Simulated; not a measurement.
# Au3EuB, PBE: a self-consistent calculation at fixed positions

Program: an electronic-structure code (development build), plane waves with its own PAW datasets. The cell is a known structure type with other elements put in, then strained and with its atoms displaced. It was generated, and needn't be a real material.

## Input

Lengths are in Å, energies in eV and positions fractional. Keys for the starting density, mixing and convergence are left out.

```yaml
crystal:
  lattice:
    - [4.495173, 0.010426, -0.021148]
    - [0.010426, 4.325988, -0.111774]
    - [-0.021148, -0.111774, 4.535433]
  atoms:
    - { symbol: Au, position: [0.922878, 0.495011, 0.561195] }
    - { symbol: Au, position: [0.542259, 0.053226, 0.507295] }
    - { symbol: Au, position: [0.510046, 0.520408, 0.949878] }
    - { symbol: Eu, position: [0.002966, 0.982439, 0.94356] }
    - { symbol: B, position: [0.483229, 0.472592, 0.421016] }
kpoints:
  mp_grid: { grid: [4, 4, 4], shift: [0.0, 0.5, 0.5] }
magnetization:
  spin_polarized: false
scf:
  occupations: { method: fermi_dirac }
  lower_state_search: "off"
hamiltonian:
  pseudopotentials: { kind: paw }
  xc: pbe
basis:
  ecutwfc: 420
```

## Result

- Free energy: -48363.0049 eV per cell, -9672.6010 eV per atom (its zero depends on the PAW datasets)
- Energy extrapolated to zero smearing: -48362.5546 eV per cell
- Valence electrons: 77
- k-points at the start of the run: 32
- Spin: not polarised

Electrons near each atom are the smooth valence density's integral over a sphere (radii in Å: Au 1.40, Eu 1.40, B 1.15). The spheres may overlap, only waves up to 11 Å⁻¹ are summed, and the values aren't ionic charges.

| Atom | Electrons |
|---|---|
| Au 1 | 18.23 |
| Au 2 | 18.26 |
| Au 3 | 18.11 |
| Eu 4 | 14.87 |
| B 5 | 3.27 |

Long-wave Fourier components of the smooth valence density, as its integral over the cell times exp(-iG·r), in electrons:

| h k l | d, Å | Re | Im |
|---|---|---|---|
| 0 0 1 | 4.531 | -4.65 | 14.5 |
| 1 0 0 | 4.495 | -5.70 | 11.5 |
| 0 1 0 | 4.322 | -5.20 | -2.40 |
| 0 1 -1 | 3.209 | -0.45 | 10.9 |
| 1 0 -1 | 3.206 | 3.43 | -11.9 |
| 1 0 1 | 3.176 | -1.73 | -3.74 |
| 1 1 0 | 3.122 | 2.67 | -0.06 |
| 1 -1 0 | 3.109 | 0.42 | -6.70 |
| 0 1 1 | 3.051 | -1.79 | 3.45 |
| 1 1 -1 | 2.624 | 31.1 | -4.31 |
| 1 -1 1 | 2.600 | 36.8 | 6.16 |
| 1 -1 -1 | 2.528 | 32.1 | 2.84 |
| 1 1 1 | 2.521 | 33.7 | -0.66 |
| 0 0 2 | 2.265 | 27.2 | 3.53 |

This state isn't known to be the ground state.
